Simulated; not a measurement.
# Zr8Si4, r2SCAN: a self-consistent calculation at fixed positions

Program: an electronic-structure code (development build), plane waves with its own PAW datasets. The cell is a slab in vacuum. It was generated, and needn't be a real material.

## Input

Lengths are in Å, energies in eV and positions fractional. Keys for the starting density, mixing and convergence are left out.

```yaml
crystal:
  lattice:
    - [5.313197, 0.0, 0.0]
    - [1.23604, 5.131152, 0.0]
    - [0.0, 0.0, 23.81483318]
  atoms:
    - { symbol: Zr, position: [0.772922, 0.434892, 0.35692041] }
    - { symbol: Zr, position: [0.337474, 0.054138, 0.53036317] }
    - { symbol: Zr, position: [0.385791, 0.057277, 0.38472607] }
    - { symbol: Zr, position: [0.960536, 0.64485, 0.55752586] }
    - { symbol: Zr, position: [0.835687, 0.184977, 0.47538318] }
    - { symbol: Zr, position: [0.433261, 0.80821, 0.64307959] }
    - { symbol: Zr, position: [0.239569, 0.601383, 0.43564275] }
    - { symbol: Zr, position: [0.826945, 0.161222, 0.61187995] }
    - { symbol: Si, position: [0.705785, 0.695607, 0.4554482] }
    - { symbol: Si, position: [0.295098, 0.323649, 0.62641295] }
    - { symbol: Si, position: [0.930748, 0.869704, 0.36833243] }
    - { symbol: Si, position: [0.507282, 0.514172, 0.54218005] }
kpoints:
  mp_grid: { grid: [4, 4, 1], shift: [0.0, 0.0, 0.0] }
magnetization:
  spin_polarized: false
scf:
  occupations: { method: cold, width: 0.19 }
  lower_state_search: "off"
hamiltonian:
  pseudopotentials: { kind: paw }
  xc: r2scan
efield:
  axis: 3
  dipole_correction: true
basis:
  ecutwfc: 500
```

## Result

- Free energy: -36118.1153 eV per cell, -3009.8429 eV per atom (its zero depends on the PAW datasets)
- Energy extrapolated to zero smearing: -36118.1186 eV per cell
- Valence electrons: 112
- k-points at the start of the run: 10
- Spin: not polarised

Electrons near each atom are the smooth valence density's integral over a sphere (radii in Å: Zr 1.40, Si 1.40). The spheres may overlap, only waves up to 11 Å⁻¹ are summed, and the values aren't ionic charges.

| Atom | Electrons |
|---|---|
| Zr 1 | 9.98 |
| Zr 2 | 10.12 |
| Zr 3 | 9.98 |
| Zr 4 | 10.13 |
| Zr 5 | 10.11 |
| Zr 6 | 9.98 |
| Zr 7 | 10.18 |
| Zr 8 | 10.03 |
| Si 9 | 3.74 |
| Si 10 | 3.55 |
| Si 11 | 3.54 |
| Si 12 | 3.73 |

Long-wave Fourier components of the smooth valence density, as its integral over the cell times exp(-iG·r), in electrons:

| h k l | d, Å | Re | Im |
|---|---|---|---|
| 0 0 1 | 23.815 | -91.0 | -0.39 |
| 0 0 2 | 11.907 | 42.1 | 0.08 |
| 0 0 3 | 7.938 | 3.85 | 0.97 |
| 0 0 4 | 5.954 | -23.9 | -2.15 |
| 1 0 0 | 5.165 | -1.77 | 1.66 |
| 0 1 0 | 5.131 | 4.70 | -2.58 |
| 1 0 1 | 5.048 | 1.83 | -1.94 |
| 1 0 -1 | 5.048 | -2.74 | 1.42 |
| 0 1 1 | 5.016 | -7.63 | 8.23 |
| 0 1 -1 | 5.016 | -0.24 | -3.19 |
| 0 0 5 | 4.763 | 16.9 | 2.77 |
| 1 0 2 | 4.739 | 4.70 | -2.47 |
| 1 0 -2 | 4.739 | 5.65 | -2.71 |
| 0 1 2 | 4.712 | 6.01 | -9.47 |

This state isn't known to be the ground state.
